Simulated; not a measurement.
# Yb4Cd2Sb4, PBEsol: a self-consistent calculation at fixed positions

Program: an electronic-structure code (development build), plane waves with its own PAW datasets. The cell is a slab in vacuum. It was generated, and needn't be a real material.

## Input

Lengths are in Å, energies in eV and positions fractional. Keys for the starting density, mixing and convergence are left out.

```yaml
crystal:
  lattice:
    - [7.2976, 0.0, 0.0]
    - [-0.119227, -9.123429, 0.0]
    - [0.0, 0.0, 20.88245983]
  atoms:
    - { symbol: Yb, position: [0.509384, 0.655523, 0.46356774] }
    - { symbol: Yb, position: [0.038471, 0.517373, 0.59220273] }
    - { symbol: Yb, position: [0.25412, 0.968062, 0.40704017] }
    - { symbol: Yb, position: [0.762069, 0.039107, 0.41553626] }
    - { symbol: Cd, position: [0.391716, 0.257809, 0.49578963] }
    - { symbol: Cd, position: [0.905353, 0.913227, 0.54276018] }
    - { symbol: Sb, position: [0.995415, 0.231808, 0.51343454] }
    - { symbol: Sb, position: [0.506358, 0.972701, 0.54076923] }
    - { symbol: Sb, position: [0.011888, 0.659514, 0.45515255] }
    - { symbol: Sb, position: [0.504529, 0.471242, 0.59295983] }
kpoints:
  mp_grid: { grid: [3, 2, 1], shift: [0.0, 0.0, 0.0] }
magnetization:
  spin_polarized: false
scf:
  occupations: { method: fermi_dirac }
  lower_state_search: "off"
hamiltonian:
  pseudopotentials: { kind: paw }
  xc: pbesol
efield:
  axis: 3
  dipole_correction: true
basis:
  ecutwfc: 420
```

## Result

- Free energy: -96704.1637 eV per cell, -9670.4164 eV per atom (its zero depends on the PAW datasets)
- Energy extrapolated to zero smearing: -96703.9110 eV per cell
- Valence electrons: 196
- k-points at the start of the run: 4
- Spin: not polarised

Electrons near each atom are the smooth valence density's integral over a sphere (radii in Å: Yb 1.40, Cd 1.40, Sb 1.40). The spheres may overlap, only waves up to 11 Å⁻¹ are summed, and the values aren't ionic charges.

| Atom | Electrons |
|---|---|
| Yb 1 | 21.91 |
| Yb 2 | 21.92 |
| Yb 3 | 21.95 |
| Yb 4 | 21.98 |
| Cd 5 | 18.69 |
| Cd 6 | 18.65 |
| Sb 7 | 13.06 |
| Sb 8 | 13.04 |
| Sb 9 | 13.02 |
| Sb 10 | 13.01 |

Long-wave Fourier components of the smooth valence density, as its integral over the cell times exp(-iG·r), in electrons:

| h k l | d, Å | Re | Im |
|---|---|---|---|
| 0 0 1 | 20.883 | -178 | -3.63 |
| 0 0 2 | 10.441 | 130 | 6.50 |
| 0 1 0 | 9.123 | 18.4 | 8.87 |
| 0 1 1 | 8.360 | -12.3 | -37.4 |
| 0 1 -1 | 8.360 | -21.9 | 22.4 |
| 1 0 0 | 7.297 | 1.17 | -5.02 |
| 0 0 3 | 6.961 | -69.5 | -8.07 |
| 1 0 1 | 6.888 | -1.39 | 10.6 |
| 1 0 -1 | 6.888 | 1.73 | -2.74 |
| 0 1 2 | 6.870 | 4.53 | 49.7 |
| 0 1 -2 | 6.870 | 22.2 | -42.4 |
| 1 0 2 | 5.981 | -1.15 | -13.7 |
| 1 0 -2 | 5.981 | -6.59 | 10.9 |
| 1 -1 0 | 5.735 | 6.50 | 10.0 |

This state isn't known to be the ground state.
